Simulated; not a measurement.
# Sr2F2Zn2H2, PBE: a self-consistent calculation at fixed positions

Program: an electronic-structure code (development build), plane waves with its own PAW datasets. The cell is disordered. It was generated, and needn't be a real material.

## Input

Lengths are in Å, energies in eV and positions fractional. Keys for the starting density, mixing and convergence are left out.

```yaml
crystal:
  lattice:
    - [4.945627, -0.370925, -0.667195]
    - [0.251004, 5.133727, 0.503136]
    - [0.330782, 0.042448, 5.072873]
  atoms:
    - { symbol: Sr, position: [0.653554, 0.474971, 0.454438] }
    - { symbol: Sr, position: [0.213669, 0.658089, 0.911726] }
    - { symbol: F, position: [0.720035, 0.910522, 0.162036] }
    - { symbol: F, position: [0.47832, 0.230696, 0.918246] }
    - { symbol: Zn, position: [0.717918, 0.952113, 0.745786] }
    - { symbol: Zn, position: [0.331854, 0.968313, 0.388442] }
    - { symbol: H, position: [0.954739, 0.054982, 0.299117] }
    - { symbol: H, position: [0.208711, 0.19819, 0.075164] }
kpoints:
  mp_grid: { grid: [4, 4, 4], shift: [0.5, 0.0, 0.5] }
magnetization:
  spin_polarized: false
scf:
  occupations: { method: fermi_dirac }
  lower_state_search: "off"
hamiltonian:
  pseudopotentials: { kind: paw }
  xc: pbe
basis:
  ecutwfc: 420
```

## Result

- Free energy: -15373.2344 eV per cell, -1921.6543 eV per atom (its zero depends on the PAW datasets)
- Energy extrapolated to zero smearing: -15373.1712 eV per cell
- Valence electrons: 60
- k-points at the start of the run: 32
- Spin: not polarised

Electrons near each atom are the smooth valence density's integral over a sphere (radii in Å: Sr 1.40, F 0.96, Zn 1.40, H 0.66). The spheres may overlap, only waves up to 11 Å⁻¹ are summed, and the values aren't ionic charges.

| Atom | Electrons |
|---|---|
| Sr 1 | 8.09 |
| Sr 2 | 8.10 |
| F 3 | 6.68 |
| F 4 | 6.68 |
| Zn 5 | 11.34 |
| Zn 6 | 11.30 |
| H 7 | 0.50 |
| H 8 | 0.57 |

Long-wave Fourier components of the smooth valence density, as its integral over the cell times exp(-iG·r), in electrons:

| h k l | d, Å | Re | Im |
|---|---|---|---|
| 0 1 0 | 5.131 | 16.5 | 6.10 |
| 0 0 1 | 5.043 | 0.32 | 1.99 |
| 1 0 0 | 4.990 | -16.1 | 4.78 |
| 0 1 1 | 3.805 | -0.70 | -2.42 |
| 1 0 -1 | 3.669 | 6.99 | -1.53 |
| 1 -1 0 | 3.635 | -4.31 | -0.86 |
| 1 1 0 | 3.522 | -5.05 | 8.75 |
| 1 0 1 | 3.436 | -3.17 | -1.35 |
| 0 1 -1 | 3.420 | -2.06 | 0.69 |
| 1 -1 -1 | 3.138 | 7.38 | 8.93 |
| 1 1 1 | 2.925 | -16.4 | 18.5 |
| 1 1 -1 | 2.852 | 12.1 | 17.2 |
| 1 -1 1 | 2.790 | -6.20 | 6.46 |
| 0 2 0 | 2.566 | 12.3 | 7.64 |

This state isn't known to be the ground state.
